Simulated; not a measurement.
# SnMnPd2, a composed functional: a self-consistent calculation at fixed positions

Program: an electronic-structure code (development build), plane waves with its own PAW datasets. The cell is disordered. It was generated, and needn't be a real material.

## Input

Lengths are in Å, energies in eV and positions fractional. Keys for the starting density, mixing and convergence are left out.

```yaml
crystal:
  lattice:
    - [3.790117, 0.427347, 0.772007]
    - [-0.192836, 4.61067, -0.845309]
    - [-0.447349, 0.106049, 3.657509]
  atoms:
    - { symbol: Sn, position: [0.751535, 0.927408, 0.520432] }
    - { symbol: Mn, position: [0.293519, 0.855605, 0.04666] }
    - { symbol: Pd, position: [0.327856, 0.395209, 0.51278] }
    - { symbol: Pd, position: [0.843704, 0.460126, 0.046845] }
kpoints:
  mp_grid: { grid: [5, 4, 5], shift: [0.5, 0.5, 0.0] }
magnetization:
  spin_polarized: false
scf:
  occupations: { method: gaussian, width: 0.1636 }
  lower_state_search: "off"
hamiltonian:
  pseudopotentials: { kind: paw }
  xc: { exchange: r2scan, correlation: pbe }
basis:
  ecutwfc: 500
```

## Result

- Free energy: -23910.5962 eV per cell, -5977.6490 eV per atom (its zero depends on the PAW datasets)
- Energy extrapolated to zero smearing: -23910.5589 eV per cell
- Valence electrons: 65
- k-points at the start of the run: 50
- Spin: not polarised

Electrons near each atom are the smooth valence density's integral over a sphere (radii in Å: Sn 1.40, Mn 1.40, Pd 1.40). The spheres may overlap, only waves up to 11 Å⁻¹ are summed, and the values aren't ionic charges.

| Atom | Electrons |
|---|---|
| Sn 1 | 12.42 |
| Mn 2 | 14.48 |
| Pd 3 | 17.39 |
| Pd 4 | 17.44 |

Long-wave Fourier components of the smooth valence density, as its integral over the cell times exp(-iG·r), in electrons:

| h k l | d, Å | Re | Im |
|---|---|---|---|
| 0 1 0 | 4.637 | -8.68 | 1.97 |
| 1 0 0 | 3.875 | -1.97 | -2.34 |
| 0 0 1 | 3.633 | 1.17 | -4.96 |
| 0 1 -1 | 3.092 | -4.55 | 7.17 |
| 1 1 0 | 3.041 | -3.30 | -0.52 |
| 1 -1 0 | 2.910 | -3.95 | 0.26 |
| 1 0 1 | 2.774 | 7.97 | 0.27 |
| 0 1 1 | 2.673 | -0.77 | 9.44 |
| 1 0 -1 | 2.542 | 7.89 | 2.74 |
| 1 -1 1 | 2.471 | -30.8 | -13.8 |
| 1 1 -1 | 2.366 | 12.3 | -28.8 |
| 0 2 0 | 2.318 | 12.0 | 26.4 |
| 1 1 1 | 2.299 | 0.24 | -30.1 |
| 1 -1 -1 | 2.113 | -19.1 | -20.9 |

This state isn't known to be the ground state.
